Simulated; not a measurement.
# MgBr2, B3LYP5: a self-consistent calculation at fixed positions

Program: an electronic-structure code (development build), plane waves with its own PAW datasets. The cell is strained, with displaced atoms. It was generated, and needn't be a real material.

## Input

Lengths are in Å, energies in eV and positions fractional. Keys for the starting density, mixing and convergence are left out.

```yaml
crystal:
  lattice:
    - [3.847433, -0.005778, -0.011139]
    - [-1.92872, 3.264473, 0.039143]
    - [-0.018302, 0.063696, 6.201833]
  atoms:
    - { symbol: Mg, position: [0.966404, 0.046986, 0.974291] }
    - { symbol: Br, position: [0.365576, 0.654454, 0.224884] }
    - { symbol: Br, position: [0.677532, 0.398778, 0.749338] }
kpoints:
  mp_grid: { grid: [3, 3, 2], shift: [0, 0, 0] }
magnetization:
  spin_polarized: false
scf:
  occupations: { method: fermi_dirac, width: 0.0598 }
hamiltonian:
  pseudopotentials: { kind: paw }
  xc: b3lyp5
basis:
  ecutwfc: 420
```

## Result

The hybrid ran on the mesh above. Its free energy and density were then corrected to a 5×6×3 mesh, by adding the change that a BLYP run showed between the two meshes.

- Free energy: -7511.1392 eV per cell, -2503.7131 eV per atom (its zero depends on the PAW datasets)
- Valence electrons: 24
- k-points at the start of the run: 10
- Spin: not polarised

Electrons near each atom are the smooth valence density's integral over a sphere (radii in Å: Mg 1.40, Br 1.40). The spheres may overlap, only waves up to 11 Å⁻¹ are summed, and the values aren't ionic charges.

| Atom | Electrons |
|---|---|
| Mg 1 | 9.02 |
| Br 2 | 6.19 |
| Br 3 | 6.21 |

Long-wave Fourier components of the smooth valence density, as its integral over the cell times exp(-iG·r), in electrons:

| h k l | d, Å | Re | Im |
|---|---|---|---|
| 0 0 1 | 6.201 | 9.59 | 1.45 |
| 1 -1 0 | 3.318 | 4.97 | 3.53 |
| 1 0 0 | 3.309 | 3.38 | 2.08 |
| 0 1 0 | 3.261 | 2.37 | -1.35 |
| 0 0 2 | 3.100 | 0.85 | 1.31 |
| 1 -1 -1 | 2.945 | 1.03 | 2.69 |
| 1 0 1 | 2.926 | 1.62 | 2.85 |
| 1 0 -1 | 2.913 | 11.1 | -0.56 |
| 0 1 1 | 2.911 | 10.5 | -1.24 |
| 1 -1 1 | 2.907 | 10.6 | 4.92 |
| 0 1 -1 | 2.862 | 2.19 | -2.04 |
| 1 -1 -2 | 2.283 | 6.12 | 1.17 |
| 0 1 2 | 2.270 | 8.44 | 0.17 |
| 1 0 2 | 2.269 | 6.38 | 3.20 |

This state isn't known to be the ground state.
